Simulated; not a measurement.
# Na4C4Br8, r2SCAN: a self-consistent calculation at fixed positions

Program: an electronic-structure code (development build), plane waves with its own PAW datasets. The cell is a known structure type with other elements put in, at an estimated volume. It was generated, and needn't be a real material.

## Input

Lengths are in Å, energies in eV and positions fractional. Keys for the starting density, mixing and convergence are left out.

```yaml
crystal:
  lattice:
    - [4.434224, 0.0, 0.0]
    - [0.0, 6.693867, 0.0]
    - [-0.716812, 0.0, 13.253071]
  atoms:
    - { symbol: Na, position: [0.30441, 0.0586, 0.35424] }
    - { symbol: Na, position: [0.69559, 0.5586, 0.14576] }
    - { symbol: Na, position: [0.69559, 0.9414, 0.64576] }
    - { symbol: Na, position: [0.30441, 0.4414, 0.85424] }
    - { symbol: C, position: [0.115, 0.0403, 0.06361] }
    - { symbol: C, position: [0.885, 0.5403, 0.43639] }
    - { symbol: C, position: [0.885, 0.9597, 0.93639] }
    - { symbol: C, position: [0.115, 0.4597, 0.56361] }
    - { symbol: Br, position: [0.1595, 0.88059, 0.15156] }
    - { symbol: Br, position: [0.8405, 0.38059, 0.34844] }
    - { symbol: Br, position: [0.8405, 0.11941, 0.84844] }
    - { symbol: Br, position: [0.1595, 0.61941, 0.65156] }
    - { symbol: Br, position: [0.229, 0.26611, 0.06872] }
    - { symbol: Br, position: [0.771, 0.76611, 0.43128] }
    - { symbol: Br, position: [0.771, 0.73389, 0.93128] }
    - { symbol: Br, position: [0.229, 0.23389, 0.56872] }
kpoints:
  mp_grid: { grid: [4, 3, 2], shift: [0.0, 0.0, 0.0] }
magnetization:
  spin_polarized: false
scf:
  occupations: { method: fermi_dirac, width: 0.0529 }
  lower_state_search: "off"
hamiltonian:
  pseudopotentials: { kind: paw }
  xc: r2scan
basis:
  ecutwfc: 500
```

## Result

- Free energy: -29283.8472 eV per cell, -1830.2404 eV per atom (its zero depends on the PAW datasets)
- Energy extrapolated to zero smearing: -29283.8388 eV per cell
- Valence electrons: 108
- k-points at the start of the run: 12
- Spin: not polarised

Electrons near each atom are the smooth valence density's integral over a sphere (radii in Å: Na 1.40, C 1.06, Br 1.40). The spheres may overlap, only waves up to 11 Å⁻¹ are summed, and the values aren't ionic charges.

| Atom | Electrons |
|---|---|
| Na 1 | 8.20 |
| Na 2 | 8.20 |
| Na 3 | 8.20 |
| Na 4 | 8.20 |
| C 5 | 4.65 |
| C 6 | 4.65 |
| C 7 | 4.65 |
| C 8 | 4.65 |
| Br 9 | 6.83 |
| Br 10 | 6.83 |
| Br 11 | 6.83 |
| Br 12 | 6.83 |
| Br 13 | 6.82 |
| Br 14 | 6.82 |
| Br 15 | 6.82 |
| Br 16 | 6.82 |

Long-wave Fourier components of the smooth valence density, as its integral over the cell times exp(-iG·r), in electrons:

| h k l | d, Å | Re | Im |
|---|---|---|---|
| 0 0 2 | 6.627 | 9.29 | 0.00 |
| 0 1 1 | 5.975 | 1.75 | 0.00 |
| 0 1 -1 | 5.975 | 1.75 | 0.00 |
| 0 1 2 | 4.709 | 6.13 | 0.00 |
| 0 1 -2 | 4.709 | -6.13 | 0.00 |
| 1 0 0 | 4.428 | 11.7 | 0.00 |
| 1 0 -2 | 3.777 | 10.2 | 0.00 |
| 1 1 0 | 3.693 | -17.8 | 0.00 |
| 1 -1 0 | 3.693 | 17.8 | 0.00 |
| 0 1 3 | 3.687 | 17.5 | 0.00 |
| 0 1 -3 | 3.687 | 17.5 | 0.00 |
| 1 1 -1 | 3.600 | 45.0 | 0.00 |
| 1 -1 -1 | 3.600 | 45.0 | 0.00 |
| 1 0 2 | 3.593 | 4.46 | 0.00 |

This state isn't known to be the ground state.
